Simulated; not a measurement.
# C2H6, PBE: a self-consistent calculation at fixed positions

Program: an electronic-structure code (development build), plane waves with its own PAW datasets. The system is an isolated atom, molecule or cluster in a periodic box.

## Input

Lengths are in Å, energies in eV and positions fractional. Keys for the starting density, mixing and convergence are left out.

```yaml
crystal:
  lattice:
    - [12.768716, 0.0, 0.0]
    - [0.0, 12.699219, 0.0]
    - [0.0, 0.0, 11.903805]
  atoms:
    - { symbol: C, position: [0.53013521, 0.431945359, 0.493847077] }
    - { symbol: C, position: [0.469432654, 0.530865334, 0.496139945] }
    - { symbol: H, position: [0.604964151, 0.45475737, 0.50411513] }
    - { symbol: H, position: [0.516216966, 0.409521817, 0.423738501] }
    - { symbol: H, position: [0.497777291, 0.397197698, 0.56838961] }
    - { symbol: H, position: [0.460066455, 0.567140377, 0.576261499] }
    - { symbol: H, position: [0.50896067, 0.602802302, 0.444035305] }
    - { symbol: H, position: [0.395035849, 0.529990789, 0.458284557] }
kpoints:
  mp_grid: { grid: [1, 1, 1], shift: [0.0, 0.0, 0.0] }
magnetization:
  spin_polarized: false
scf:
  occupations: { method: fermi_dirac }
  lower_state_search: "off"
hamiltonian:
  pseudopotentials: { kind: paw }
  xc: pbe
basis:
  ecutwfc: 420
```

## Result

- Free energy: -597.0166 eV per cell, -74.6271 eV per atom (its zero depends on the PAW datasets)
- Energy extrapolated to zero smearing: -597.0166 eV per cell
- Valence electrons: 14
- k-points at the start of the run: 1
- Spin: not polarised

Electrons near each atom are the smooth valence density's integral over a sphere (radii in Å: C 1.06, H 0.66). The spheres may overlap, only waves up to 11 Å⁻¹ are summed, and the values aren't ionic charges.

| Atom | Electrons |
|---|---|
| C 1 | 5.03 |
| C 2 | 4.66 |
| H 3 | 0.99 |
| H 4 | 1.16 |
| H 5 | 0.89 |
| H 6 | 0.92 |
| H 7 | 0.76 |
| H 8 | 0.93 |

Long-wave Fourier components of the smooth valence density, as its integral over the cell times exp(-iG·r), in electrons:

| h k l | d, Å | Re | Im |
|---|---|---|---|
| 1 0 0 | 12.769 | -13.0 | -0.10 |
| 0 1 0 | 12.699 | -12.5 | -1.07 |
| 0 0 1 | 11.904 | -13.2 | -0.40 |
| 1 1 0 | 9.004 | 12.5 | 1.20 |
| 1 -1 0 | 9.004 | 10.8 | -0.84 |
| 1 0 1 | 8.707 | 12.3 | 0.43 |
| 1 0 -1 | 8.707 | 12.3 | -0.29 |
| 0 1 1 | 8.685 | 11.8 | 1.38 |
| 0 1 -1 | 8.685 | 11.8 | 0.67 |
| 1 1 1 | 7.181 | -11.8 | -1.43 |
| 1 1 -1 | 7.181 | -11.7 | -0.79 |
| 1 -1 1 | 7.181 | -10.2 | 0.53 |
| 1 -1 -1 | 7.181 | -10.2 | 1.14 |
| 2 0 0 | 6.384 | 10.6 | 0.17 |

This state isn't known to be the ground state.
